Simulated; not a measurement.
# Pb2Ti2O6, PBE +U: a self-consistent calculation at fixed positions

Program: an electronic-structure code (development build), plane waves with its own PAW datasets. The cell matches entry 2107529 of the Crystallography Open Database, at 1.014 times its volume per atom.

## Input

Lengths are in Å, energies in eV and positions fractional. Keys for the starting density, mixing and convergence are left out.

```yaml
crystal:
  lattice:
    - [3.98160638, 0.0, 3.98160638]
    - [0.0, 3.98160638, 0.0]
    - [3.98160638, 0.0, -3.98160638]
  atoms:
    - { symbol: Pb, position: [0.0, 0.0, 0.0] }
    - { symbol: Pb, position: [0.5, 0.0, 0.5] }
    - { symbol: Ti, position: [0.0, 0.5, 0.5] }
    - { symbol: Ti, position: [0.5, 0.5, 0.0] }
    - { symbol: O, position: [0.25, 0.5, 0.75] }
    - { symbol: O, position: [0.75, 0.5, 0.25] }
    - { symbol: O, position: [0.0, 0.0, 0.5] }
    - { symbol: O, position: [0.5, 0.0, 0.0] }
    - { symbol: O, position: [0.25, 0.5, 0.25] }
    - { symbol: O, position: [0.75, 0.5, 0.75] }
kpoints:
  mp_grid: { grid: [3, 5, 3], shift: [0.5, 0.5, 0.5] }
magnetization:
  spin_polarized: true
scf:
  occupations: { method: fermi_dirac, width: 0.0231 }
hamiltonian:
  pseudopotentials: { kind: paw }
  xc: pbe
  hubbard:
    projectors: all-electron-ortho-atomic
    sites: [{ species: Ti, l: d, u: 2.72, j: 0.94 }]
basis:
  ecutwfc: 420
```

## Result

- Free energy: -32221.6132 eV per cell, -3222.1613 eV per atom (its zero depends on the PAW datasets)
- Energy extrapolated to zero smearing: -32221.6132 eV per cell
- Valence electrons: 88
- k-points at the start of the run: 9
- Spin: collinear, with every site's spin moment under 0.01 μB

Electrons near each atom are the smooth valence density's integral over a sphere (radii in Å: Pb 1.40, Ti 1.40, O 0.95). The spheres may overlap, only waves up to 11 Å⁻¹ are summed, and the values aren't ionic charges.

| Atom | Electrons |
|---|---|
| Pb 1 | 11.76 |
| Pb 2 | 11.76 |
| Ti 3 | 11.68 |
| Ti 4 | 11.68 |
| O 5 | 5.68 |
| O 6 | 5.68 |
| O 7 | 5.68 |
| O 8 | 5.68 |
| O 9 | 5.68 |
| O 10 | 5.68 |

Long-wave Fourier components of the smooth valence density, as its integral over the cell times exp(-iG·r), in electrons:

| h k l | d, Å | Re | Im |
|---|---|---|---|
| 0 1 0 | 3.982 | -8.66 | 0.00 |
| 1 0 1 | 3.982 | -8.66 | 0.00 |
| 1 0 -1 | 3.982 | -8.66 | 0.00 |
| 0 0 2 | 2.815 | 18.8 | 0.00 |
| 1 1 1 | 2.815 | 18.8 | 0.00 |
| 1 1 -1 | 2.815 | 18.8 | 0.00 |
| 1 -1 1 | 2.815 | 18.8 | 0.00 |
| 1 -1 -1 | 2.815 | 18.8 | 0.00 |
| 2 0 0 | 2.815 | 18.8 | 0.00 |
| 0 1 2 | 2.299 | 21.2 | 0.00 |
| 0 1 -2 | 2.299 | 21.2 | 0.00 |
| 2 1 0 | 2.299 | 21.2 | 0.00 |
| 2 -1 0 | 2.299 | 21.2 | 0.00 |
| 0 2 0 | 1.991 | 36.0 | 0.00 |

This state isn't known to be the ground state.
